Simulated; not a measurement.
# Hf4As4, a composed functional: a self-consistent calculation at fixed positions

Program: an electronic-structure code (development build), plane waves with its own PAW datasets. The cell is a known structure type with other elements put in, at an estimated volume. It was generated, and needn't be a real material.

## Input

Lengths are in Å, energies in eV and positions fractional. Keys for the starting density, mixing and convergence are left out.

```yaml
crystal:
  lattice:
    - [1.977396, 3.42495, 0.0]
    - [-1.977396, 3.42495, 0.0]
    - [0.0, 0.0, 13.377054]
  atoms:
    - { symbol: Hf, position: [0.33333, 0.33334, 0.117] }
    - { symbol: Hf, position: [0.66666, 0.66667, 0.617] }
    - { symbol: Hf, position: [0.33333, 0.33334, 0.383] }
    - { symbol: Hf, position: [0.66667, 0.66667, 0.883] }
    - { symbol: As, position: [0.0, 0.0, 0.0] }
    - { symbol: As, position: [0.0, 0.0, 0.5] }
    - { symbol: As, position: [0.66667, 0.66666, 0.25] }
    - { symbol: As, position: [0.33334, 0.33333, 0.75] }
kpoints:
  mp_grid: { grid: [5, 5, 2], shift: [0.0, 0.0, 0.5] }
magnetization:
  spin_polarized: false
scf:
  occupations: { method: fermi_dirac, width: 0.0118 }
  lower_state_search: "off"
hamiltonian:
  pseudopotentials: { kind: paw }
  xc: { exchange: { rpw86: 0.41, b88: 0.59 }, correlation: pbe }
basis:
  ecutwfc: 420
```

## Result

- Free energy: -82595.9012 eV per cell, -10324.4877 eV per atom (its zero depends on the PAW datasets)
- Energy extrapolated to zero smearing: -82595.9006 eV per cell
- Valence electrons: 164
- k-points at the start of the run: 5
- Spin: not polarised

Electrons near each atom are the smooth valence density's integral over a sphere (radii in Å: Hf 1.40, As 1.40). The spheres may overlap, only waves up to 11 Å⁻¹ are summed, and the values aren't ionic charges.

| Atom | Electrons |
|---|---|
| Hf 1 | 23.79 |
| Hf 2 | 23.79 |
| Hf 3 | 23.79 |
| Hf 4 | 23.79 |
| As 5 | 14.36 |
| As 6 | 14.36 |
| As 7 | 14.15 |
| As 8 | 14.15 |

Long-wave Fourier components of the smooth valence density, as its integral over the cell times exp(-iG·r), in electrons:

| h k l | d, Å | Re | Im |
|---|---|---|---|
| 0 0 2 | 6.689 | 9.39 | 0.00 |
| 0 1 0 | 3.425 | -26.5 | 0.00 |
| 1 0 0 | 3.425 | -26.5 | 0.00 |
| 1 1 0 | 3.425 | -26.5 | 0.00 |
| 0 0 4 | 3.344 | -29.1 | 0.00 |
| 0 1 1 | 3.318 | -24.2 | 0.00 |
| 0 1 -1 | 3.318 | 24.2 | 0.00 |
| 1 0 1 | 3.318 | -24.2 | 0.00 |
| 1 0 -1 | 3.318 | 24.2 | 0.00 |
| 1 1 1 | 3.318 | 24.2 | 0.00 |
| 1 1 -1 | 3.318 | -24.2 | 0.00 |
| 0 1 2 | 3.049 | 27.1 | 0.00 |
| 0 1 -2 | 3.049 | 27.1 | 0.00 |
| 1 0 2 | 3.049 | 27.1 | 0.00 |

This state isn't known to be the ground state.
